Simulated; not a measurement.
# Mn2Ir2, LDA: a self-consistent calculation at fixed positions

Program: an electronic-structure code (development build), plane waves with its own PAW datasets. The cell is a known structure type with other elements put in, at an estimated volume, with no exact symmetry. It was generated, and needn't be a real material.

## Input

Lengths are in Å, energies in eV and positions fractional. Keys for the starting density, mixing and convergence are left out.

```yaml
crystal:
  lattice:
    - [3.870735, 0.01059, -0.038786]
    - [0.01059, 3.854959, 0.002211]
    - [-0.036653, 0.002089, 3.674271]
  atoms:
    - { symbol: Mn, position: [0.043563, 0.479927, 0.482349], spin: 3.78, spin_axis: [-0.49479, -0.80139, -0.33609] }
    - { symbol: Mn, position: [0.49674, 0.992948, 0.505242], spin: 3.78, spin_axis: [0.39953, 0.86059, -0.31586] }
    - { symbol: Ir, position: [0.002522, 0.998444, 0.016969] }
    - { symbol: Ir, position: [0.524497, 0.541707, 0.979027] }
kpoints:
  mp_grid: { grid: [5, 5, 5], shift: [0.5, 0.0, 0.0] }
magnetization:
  noncollinear: true
  spin_orbit: false
scf:
  occupations: { method: fermi_dirac }
hamiltonian:
  pseudopotentials: { kind: paw }
  xc: lda
basis:
  ecutwfc: 420
```

## Result

The moments were held by a constraint that the input above leaves out: spin_locking {"lock_directions": true}.

- Free energy: -31009.5910 eV per cell, -7752.3978 eV per atom (its zero depends on the PAW datasets)
- Energy extrapolated to zero smearing: -31009.5476 eV per cell
- Valence electrons: 64
- k-points at the start of the run: 63
- Spin: spinor wavefunctions
- Total spin moment of the cell: about (-0.2, 0.1, -1.6) μB

Electrons near each atom are the smooth valence density's integral over a sphere (radii in Å: Mn 1.40, Ir 1.40). The spheres may overlap, only waves up to 11 Å⁻¹ are summed, and the values aren't ionic charges. The spin moments are the program's own, under a smooth weight round each atom that overlaps its neighbours', so an atom can show some of a neighbour's spin and they needn't add up to the total.

| Atom | Electrons | Spin moment (x, y, z), μB |
|---|---|---|
| Mn 1 | 14.77 | -1.18, -1.91, -0.81 |
| Mn 2 | 14.81 | 0.94, 2.02, -0.74 |
| Ir 3 | 16.15 | 0.01, 0.00, 0.03 |
| Ir 4 | 16.16 | 0.02, 0.02, 0.04 |

Long-wave Fourier components of the smooth valence density, as its integral over the cell times exp(-iG·r), in electrons:

| h k l | d, Å | Re | Im |
|---|---|---|---|
| 1 0 0 | 3.870 | -0.30 | -1.79 |
| 0 1 0 | 3.855 | 0.50 | 2.30 |
| 0 0 1 | 3.674 | 0.24 | -0.61 |
| 1 1 0 | 2.739 | -2.18 | -2.92 |
| 1 -1 0 | 2.724 | -0.85 | 4.80 |
| 1 0 -1 | 2.691 | 1.02 | 7.47 |
| 0 1 1 | 2.661 | -0.24 | 2.43 |
| 0 1 -1 | 2.658 | 0.64 | 3.77 |
| 1 0 1 | 2.638 | 0.07 | 0.55 |
| 1 1 -1 | 2.210 | 28.4 | -4.10 |
| 1 -1 -1 | 2.204 | 28.6 | -3.55 |
| 1 1 1 | 2.182 | 29.0 | -2.61 |
| 1 -1 1 | 2.172 | 28.5 | -2.07 |
| 2 0 0 | 1.935 | 23.7 | -5.23 |
